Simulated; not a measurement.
# Tl6I2Ni2, a composed functional: a self-consistent calculation at fixed positions

Program: an electronic-structure code (development build), plane waves with its own PAW datasets. The cell is a known structure type with other elements put in, then strained and with its atoms displaced. It was generated, and needn't be a real material.

## Input

Lengths are in Å, energies in eV and positions fractional. Keys for the starting density, mixing and convergence are left out.

```yaml
crystal:
  lattice:
    - [3.595609, 6.227079, 8.5e-05]
    - [-3.594501, 6.226439, 0.00037]
    - [-0.000253, 0.000234, 6.39817]
  atoms:
    - { symbol: Tl, position: [0.158666, 0.160243, 0.258049] }
    - { symbol: Tl, position: [0.830368, 0.32755, 0.766888] }
    - { symbol: Tl, position: [0.675118, 0.164114, 0.250187] }
    - { symbol: Tl, position: [0.858905, 0.831967, 0.747248] }
    - { symbol: Tl, position: [0.155429, 0.678201, 0.231462] }
    - { symbol: Tl, position: [0.311595, 0.845116, 0.748239] }
    - { symbol: I, position: [0.662008, 0.660784, 0.260432] }
    - { symbol: I, position: [0.32286, 0.322455, 0.739771] }
    - { symbol: Ni, position: [0.004505, 0.000747, 0.02265] }
    - { symbol: Ni, position: [0.011052, 0.986828, 0.502235] }
kpoints:
  mp_grid: { grid: [3, 3, 3], shift: [0.0, 0.0, 0.5] }
magnetization:
  spin_polarized: false
scf:
  occupations: { method: fermi_dirac, width: 0.0548 }
  lower_state_search: "off"
hamiltonian:
  pseudopotentials: { kind: paw }
  xc: { exchange: r2scan, correlation: pbe }
total_charge: 1
basis:
  ecutwfc: 500
```

## Result

- Free energy: -95493.3355 eV per cell, -9549.3335 eV per atom (its zero depends on the PAW datasets)
- Energy extrapolated to zero smearing: -95493.3121 eV per cell
- Valence electrons: 147
- k-points at the start of the run: 14
- Spin: not polarised

Electrons near each atom are the smooth valence density's integral over a sphere (radii in Å: Tl 1.40, I 1.40, Ni 1.38). The spheres may overlap, only waves up to 11 Å⁻¹ are summed, and the values aren't ionic charges.

| Atom | Electrons |
|---|---|
| Tl 1 | 11.26 |
| Tl 2 | 11.20 |
| Tl 3 | 11.23 |
| Tl 4 | 11.26 |
| Tl 5 | 11.27 |
| Tl 6 | 11.27 |
| I 7 | 15.03 |
| I 8 | 15.02 |
| Ni 9 | 17.90 |
| Ni 10 | 17.83 |

Long-wave Fourier components of the smooth valence density, as its integral over the cell times exp(-iG·r), in electrons:

| h k l | d, Å | Re | Im |
|---|---|---|---|
| 0 0 1 | 6.398 | -0.54 | -2.15 |
| 1 0 0 | 6.227 | 34.3 | -2.91 |
| 1 1 0 | 6.227 | 32.7 | -1.18 |
| 0 1 0 | 6.226 | 32.2 | 0.67 |
| 1 0 -1 | 4.463 | -7.33 | 1.06 |
| 1 1 1 | 4.463 | -5.72 | -3.22 |
| 1 0 1 | 4.463 | 10.3 | 0.95 |
| 0 1 1 | 4.462 | 6.90 | -2.11 |
| 1 1 -1 | 4.462 | 9.76 | 2.92 |
| 0 1 -1 | 4.462 | -8.11 | -0.03 |
| 2 1 0 | 3.595 | 37.0 | 3.33 |
| 1 -1 0 | 3.595 | 36.7 | -6.18 |
| 1 2 0 | 3.595 | 36.5 | 4.13 |
| 0 0 2 | 3.199 | -37.3 | -4.17 |

This state isn't known to be the ground state.
